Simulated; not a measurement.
# B4LuLi, PBEsol: a self-consistent calculation at fixed positions

Program: an electronic-structure code (development build), plane waves with its own PAW datasets. The cell is a known structure type with other elements put in, then strained and with its atoms displaced. It was generated, and needn't be a real material.

## Input

Lengths are in Å, energies in eV and positions fractional. Keys for the starting density, mixing and convergence are left out.

```yaml
crystal:
  lattice:
    - [3.452293, -0.033733, 0.020274]
    - [-1.75536, 3.06508, -0.01758]
    - [0.032273, -0.013681, 5.479339]
  atoms:
    - { symbol: B, position: [0.679905, 0.322133, 0.275565] }
    - { symbol: B, position: [0.76412, 0.336429, 0.765266] }
    - { symbol: B, position: [0.342837, 0.629073, 0.304325] }
    - { symbol: B, position: [0.385744, 0.690783, 0.668316] }
    - { symbol: Lu, position: [0.013203, 0.028505, 0.969473] }
    - { symbol: Li, position: [0.961197, 0.988579, 0.494838] }
kpoints:
  mp_grid: { grid: [6, 6, 4], shift: [0.0, 0.5, 0.5] }
magnetization:
  spin_polarized: false
scf:
  occupations: { method: fermi_dirac, width: 0.0275 }
  lower_state_search: "off"
hamiltonian:
  pseudopotentials: { kind: paw }
  xc: pbesol
basis:
  ecutwfc: 420
```

## Result

- Free energy: -15424.4065 eV per cell, -2570.7344 eV per atom (its zero depends on the PAW datasets)
- Energy extrapolated to zero smearing: -15424.4064 eV per cell
- Valence electrons: 40
- k-points at the start of the run: 72
- Spin: not polarised

Electrons near each atom are the smooth valence density's integral over a sphere (radii in Å: B 1.15, Lu 1.40, Li 1.40). The spheres may overlap, only waves up to 11 Å⁻¹ are summed, and the values aren't ionic charges.

| Atom | Electrons |
|---|---|
| B 1 | 2.66 |
| B 2 | 2.98 |
| B 3 | 2.82 |
| B 4 | 2.81 |
| Lu 5 | 23.51 |
| Li 6 | 3.90 |

Long-wave Fourier components of the smooth valence density, as its integral over the cell times exp(-iG·r), in electrons:

| h k l | d, Å | Re | Im |
|---|---|---|---|
| 0 0 1 | 5.479 | 17.0 | 3.99 |
| 0 1 0 | 3.048 | 16.2 | -3.10 |
| 1 -1 0 | 3.029 | 16.3 | 3.06 |
| 1 0 0 | 2.979 | 16.8 | -0.38 |
| 0 0 2 | 2.740 | 13.1 | 6.61 |
| 0 1 -1 | 2.669 | 13.7 | -6.96 |
| 1 -1 1 | 2.665 | 13.5 | 2.88 |
| 0 1 1 | 2.658 | 14.5 | -0.53 |
| 1 -1 -1 | 2.637 | 14.5 | -2.21 |
| 1 0 1 | 2.626 | 14.3 | 2.31 |
| 1 0 -1 | 2.609 | 14.5 | -4.38 |
| 1 -1 2 | 2.045 | 14.0 | 6.00 |
| 0 1 -2 | 2.042 | 12.8 | -6.22 |
| 0 1 2 | 2.033 | 15.2 | 2.93 |

This state isn't known to be the ground state.
